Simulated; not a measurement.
# O2Np2I2, r2SCAN with spin-orbit coupling: a self-consistent calculation at fixed positions

Program: an electronic-structure code (development build), plane waves with its own PAW datasets. The cell matches entry 4031410 of the Crystallography Open Database, at 1.038 times its volume per atom.

## Input

Lengths are in Å, energies in eV and positions fractional. Keys for the starting density, mixing and convergence are left out.

```yaml
crystal:
  lattice:
    - [4.102116, 0.0, 0.0]
    - [0.0, 4.102116, 0.0]
    - [0.0, 0.0, 9.308997]
  atoms:
    - { symbol: O, position: [0.0, 0.0, 0.0] }
    - { symbol: O, position: [0.5, 0.5, 0.0] }
    - { symbol: Np, position: [0.0, 0.5, 0.1311] }
    - { symbol: Np, position: [0.5, 0.0, 0.8689] }
    - { symbol: I, position: [0.0, 0.5, 0.6699] }
    - { symbol: I, position: [0.5, 0.0, 0.3301] }
kpoints:
  mp_grid: { grid: [5, 5, 2], shift: [0.5, 0.5, 0.0] }
magnetization:
  noncollinear: true
  spin_orbit: true
scf:
  occupations: { method: fermi_dirac }
hamiltonian:
  pseudopotentials: { kind: paw_fr }
  xc: r2scan
basis:
  ecutwfc: 500
```

## Result

- Free energy: -45262.7006 eV per cell, -7543.7834 eV per atom (its zero depends on the PAW datasets)
- Energy extrapolated to zero smearing: -45262.4496 eV per cell
- Valence electrons: 76
- k-points at the start of the run: 12
- Spin: spinor wavefunctions, with every site's spin moment under 0.01 μB

Electrons near each atom are the smooth valence density's integral over a sphere (radii in Å: O 0.95, Np 1.40, I 1.40). The spheres may overlap, only waves up to 11 Å⁻¹ are summed, and the values aren't ionic charges.

| Atom | Electrons |
|---|---|
| O 1 | 5.73 |
| O 2 | 5.73 |
| Np 3 | 11.99 |
| Np 4 | 11.99 |
| I 5 | 15.13 |
| I 6 | 15.13 |

Long-wave Fourier components of the smooth valence density, as the integral over the cell of the density times exp(-iG·r), in electrons:

| h k l | d, Å | Re | Im |
|---|---|---|---|
| 0 0 1 | 9.309 | 14.6 | 0.00 |
| 0 0 2 | 4.654 | -5.09 | 0.00 |
| 0 1 1 | 3.754 | 0.00 | -8.58 |
| 0 1 -1 | 3.754 | 0.00 | 8.58 |
| 1 0 1 | 3.754 | 0.00 | 8.58 |
| 1 0 -1 | 3.754 | 0.00 | -8.58 |
| 0 0 3 | 3.103 | 19.1 | 0.00 |
| 0 1 2 | 3.078 | 0.00 | 31.1 |
| 0 1 -2 | 3.078 | 0.00 | -31.1 |
| 1 0 2 | 3.078 | 0.00 | -31.1 |
| 1 0 -2 | 3.078 | 0.00 | 31.1 |
| 1 1 0 | 2.901 | -23.2 | 0.00 |
| 1 -1 0 | 2.901 | -23.2 | 0.00 |
| 1 1 1 | 2.769 | 9.66 | 0.00 |

A later search on this cell and these settings reached a lower state, so the state above isn't the ground state. An open f shell has many self-consistent states, and a run often ends in a higher one.
